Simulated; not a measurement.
# InLu3Zn, PBE with spin-orbit coupling: a self-consistent calculation at fixed positions

Program: an electronic-structure code (development build), plane waves with its own PAW datasets. The cell is a known structure type with other elements put in, at an estimated volume. It was generated, and needn't be a real material.

## Input

Lengths are in Å, energies in eV and positions fractional. Keys for the starting density, mixing and convergence are left out.

```yaml
crystal:
  lattice:
    - [4.84228, 0.0, 0.0]
    - [0.0, 4.84228, 0.0]
    - [0.0, 0.0, 4.84228]
  atoms:
    - { symbol: In, position: [0.0, 0.0, 0.0] }
    - { symbol: Lu, position: [0.5, 0.5, 0.0] }
    - { symbol: Lu, position: [0.0, 0.5, 0.5] }
    - { symbol: Lu, position: [0.5, 0.0, 0.5] }
    - { symbol: Zn, position: [0.5, 0.5, 0.5] }
kpoints:
  mp_grid: { grid: [4, 4, 4], shift: [0.5, 0.5, 0.5] }
magnetization:
  noncollinear: true
  spin_orbit: true
scf:
  occupations: { method: fermi_dirac }
hamiltonian:
  pseudopotentials: { kind: paw_fr }
  xc: pbe
basis:
  ecutwfc: 420
```

## Result

- Free energy: -53165.7385 eV per cell, -10633.1477 eV per atom (its zero depends on the PAW datasets)
- Energy extrapolated to zero smearing: -53165.6641 eV per cell
- Valence electrons: 100
- k-points at the start of the run: 4
- Spin: spinor wavefunctions, with every site's spin moment under 0.01 μB

Electrons near each atom are the smooth valence density's integral over a sphere (radii in Å: In 1.40, Lu 1.40, Zn 1.40). The spheres may overlap, only waves up to 11 Å⁻¹ are summed, and the values aren't ionic charges.

| Atom | Electrons |
|---|---|
| In 1 | 11.44 |
| Lu 2 | 23.06 |
| Lu 3 | 23.06 |
| Lu 4 | 23.06 |
| Zn 5 | 12.43 |

Long-wave Fourier components of the smooth valence density, as its integral over the cell times exp(-iG·r), in electrons:

| h k l | d, Å | Re | Im |
|---|---|---|---|
| 0 0 1 | 4.842 | -21.2 | 0.00 |
| 0 1 0 | 4.842 | -21.2 | 0.00 |
| 1 0 0 | 4.842 | -21.2 | 0.00 |
| 0 1 1 | 3.424 | -0.85 | 0.00 |
| 0 1 -1 | 3.424 | -0.85 | 0.00 |
| 1 0 1 | 3.424 | -0.85 | 0.00 |
| 1 0 -1 | 3.424 | -0.85 | 0.00 |
| 1 1 0 | 3.424 | -0.85 | 0.00 |
| 1 -1 0 | 3.424 | -0.85 | 0.00 |
| 1 1 1 | 2.796 | 48.3 | 0.00 |
| 1 1 -1 | 2.796 | 48.3 | 0.00 |
| 1 -1 1 | 2.796 | 48.3 | 0.00 |
| 1 -1 -1 | 2.796 | 48.3 | 0.00 |
| 0 0 2 | 2.421 | 57.9 | 0.00 |

This state isn't known to be the ground state.
